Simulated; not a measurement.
# Na2Au2P4, r2SCANh: a self-consistent calculation at fixed positions

Program: an electronic-structure code (development build), plane waves with its own PAW datasets. The cell is a known structure type with other elements put in, at an estimated volume. It was generated, and needn't be a real material.

## Input

Lengths are in Å, energies in eV and positions fractional. Keys for the starting density, mixing and convergence are left out.

```yaml
crystal:
  lattice:
    - [4.394275, 0.0, 0.0]
    - [2.197137, -6.414428, 0.0]
    - [0.0, 0.0, -6.412736]
  atoms:
    - { symbol: Na, position: [0.312, 0.376, 0.75] }
    - { symbol: Na, position: [0.688, 0.624, 0.25] }
    - { symbol: Au, position: [0.984, 0.032, 0.75] }
    - { symbol: Au, position: [0.016, 0.968, 0.25] }
    - { symbol: P, position: [0.118, 0.764, 0.0] }
    - { symbol: P, position: [0.882, 0.236, 0.5] }
    - { symbol: P, position: [0.882, 0.236, 0.0] }
    - { symbol: P, position: [0.118, 0.764, 0.5] }
kpoints:
  mp_grid: { grid: [3, 2, 2], shift: [0, 0, 0] }
magnetization:
  spin_polarized: false
scf:
  occupations: { method: fermi_dirac, width: 0.0134 }
hamiltonian:
  pseudopotentials: { kind: paw }
  xc: r2scanh
basis:
  ecutwfc: 500
```

## Result

The hybrid ran on the mesh above. Its free energy and density were then corrected to a 4×3×3 mesh, by adding the change that an r2SCAN run showed between the two meshes.

- Free energy: -32332.4454 eV per cell, -4041.5557 eV per atom (its zero depends on the PAW datasets)
- Valence electrons: 76
- k-points at the start of the run: 8
- Spin: not polarised

Electrons near each atom are the smooth valence density's integral over a sphere (radii in Å: Na 1.40, Au 1.40, P 1.39). The spheres may overlap, only waves up to 11 Å⁻¹ are summed, and the values aren't ionic charges.

| Atom | Electrons |
|---|---|
| Na 1 | 8.34 |
| Na 2 | 8.34 |
| Au 3 | 18.71 |
| Au 4 | 18.71 |
| P 5 | 5.03 |
| P 6 | 5.03 |
| P 7 | 5.03 |
| P 8 | 5.03 |

Long-wave Fourier components of the smooth valence density, as its integral over the cell times exp(-iG·r), in electrons:

| h k l | d, Å | Re | Im |
|---|---|---|---|
| 0 1 0 | 6.414 | 22.8 | 0.00 |
| 0 1 1 | 4.535 | 16.7 | 0.00 |
| 0 1 -1 | 4.535 | -16.7 | 0.00 |
| 1 1 0 | 4.157 | 31.7 | 0.00 |
| 1 0 0 | 4.157 | 31.7 | 0.00 |
| 1 0 1 | 3.488 | 10.3 | 0.00 |
| 1 0 -1 | 3.488 | -10.3 | 0.00 |
| 1 1 1 | 3.488 | -10.4 | 0.00 |
| 1 1 -1 | 3.488 | 10.4 | 0.00 |
| 0 2 0 | 3.207 | 14.9 | 0.00 |
| 0 0 2 | 3.206 | -30.0 | 0.00 |
| 1 2 0 | 3.065 | 30.6 | 0.00 |
| 1 -1 0 | 3.065 | 30.6 | 0.00 |
| 0 2 1 | 2.869 | -4.13 | 0.00 |

This state isn't known to be the ground state.
